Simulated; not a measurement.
# Ba2IYO6, a composed functional: a self-consistent calculation at fixed positions

Program: an electronic-structure code (development build), plane waves with its own PAW datasets. The cell is a known structure type with other elements put in, at an estimated volume. It was generated, and needn't be a real material.

## Input

Lengths are in Å, energies in eV and positions fractional. Keys for the starting density, mixing and convergence are left out.

```yaml
crystal:
  lattice:
    - [0.0, 4.362341, 4.362341]
    - [4.362341, 0.0, 4.362341]
    - [4.362341, 4.362341, 0.0]
  atoms:
    - { symbol: Ba, position: [0.25, 0.25, 0.25] }
    - { symbol: Ba, position: [0.75, 0.75, 0.75] }
    - { symbol: I, position: [0.0, 0.0, 0.0] }
    - { symbol: "Y", position: [0.5, 0.5, 0.5] }
    - { symbol: O, position: [0.754, 0.246, 0.246] }
    - { symbol: O, position: [0.246, 0.754, 0.246] }
    - { symbol: O, position: [0.246, 0.754, 0.754] }
    - { symbol: O, position: [0.754, 0.246, 0.754] }
    - { symbol: O, position: [0.246, 0.246, 0.754] }
    - { symbol: O, position: [0.754, 0.754, 0.246] }
kpoints:
  mp_grid: { grid: [2, 2, 2], shift: [0, 0, 0] }
magnetization:
  spin_polarized: false
scf:
  occupations: { method: fermi_dirac }
hamiltonian:
  pseudopotentials: { kind: paw }
  xc:
    exchange: pbe
    correlation: pbe
    exx: { coeff: 0.341, omega: 0.195 }
basis:
  ecutwfc: 420
```

## Result

The hybrid ran on the mesh above. Its free energy and density were then corrected to a 4×4×4 mesh, by adding the change that a PBE run showed between the two meshes.

- Free energy: -26692.0467 eV per cell, -2669.2047 eV per atom (its zero depends on the PAW datasets)
- Valence electrons: 84
- k-points at the start of the run: 3
- Spin: not polarised

Electrons near each atom are the smooth valence density's integral over a sphere (radii in Å: Ba 1.40, I 1.40, Y 1.40, O 0.95). The spheres may overlap, only waves up to 11 Å⁻¹ are summed, and the values aren't ionic charges.

| Atom | Electrons |
|---|---|
| Ba 1 | 7.27 |
| Ba 2 | 7.27 |
| I 3 | 14.96 |
| Y 4 | 9.13 |
| O 5 | 5.68 |
| O 6 | 5.68 |
| O 7 | 5.68 |
| O 8 | 5.68 |
| O 9 | 5.68 |
| O 10 | 5.68 |

Long-wave Fourier components of the smooth valence density, as its integral over the cell times exp(-iG·r), in electrons:

| h k l | d, Å | Re | Im |
|---|---|---|---|
| 0 0 1 | 5.037 | 6.21 | 0.00 |
| 0 1 0 | 5.037 | 6.21 | 0.00 |
| 1 0 0 | 5.037 | 6.21 | 0.00 |
| 1 1 1 | 5.037 | 6.21 | 0.00 |
| 0 1 1 | 4.362 | 19.3 | 0.00 |
| 1 0 1 | 4.362 | 19.3 | 0.00 |
| 1 1 0 | 4.362 | 19.3 | 0.00 |
| 0 1 -1 | 3.085 | 13.3 | 0.00 |
| 1 0 -1 | 3.085 | 13.3 | 0.00 |
| 1 1 2 | 3.085 | 13.3 | 0.00 |
| 1 2 1 | 3.085 | 13.3 | 0.00 |
| 1 -1 0 | 3.085 | 13.3 | 0.00 |
| 2 1 1 | 3.085 | 13.3 | 0.00 |
| 0 1 2 | 2.631 | 4.04 | 0.00 |

This state isn't known to be the ground state.
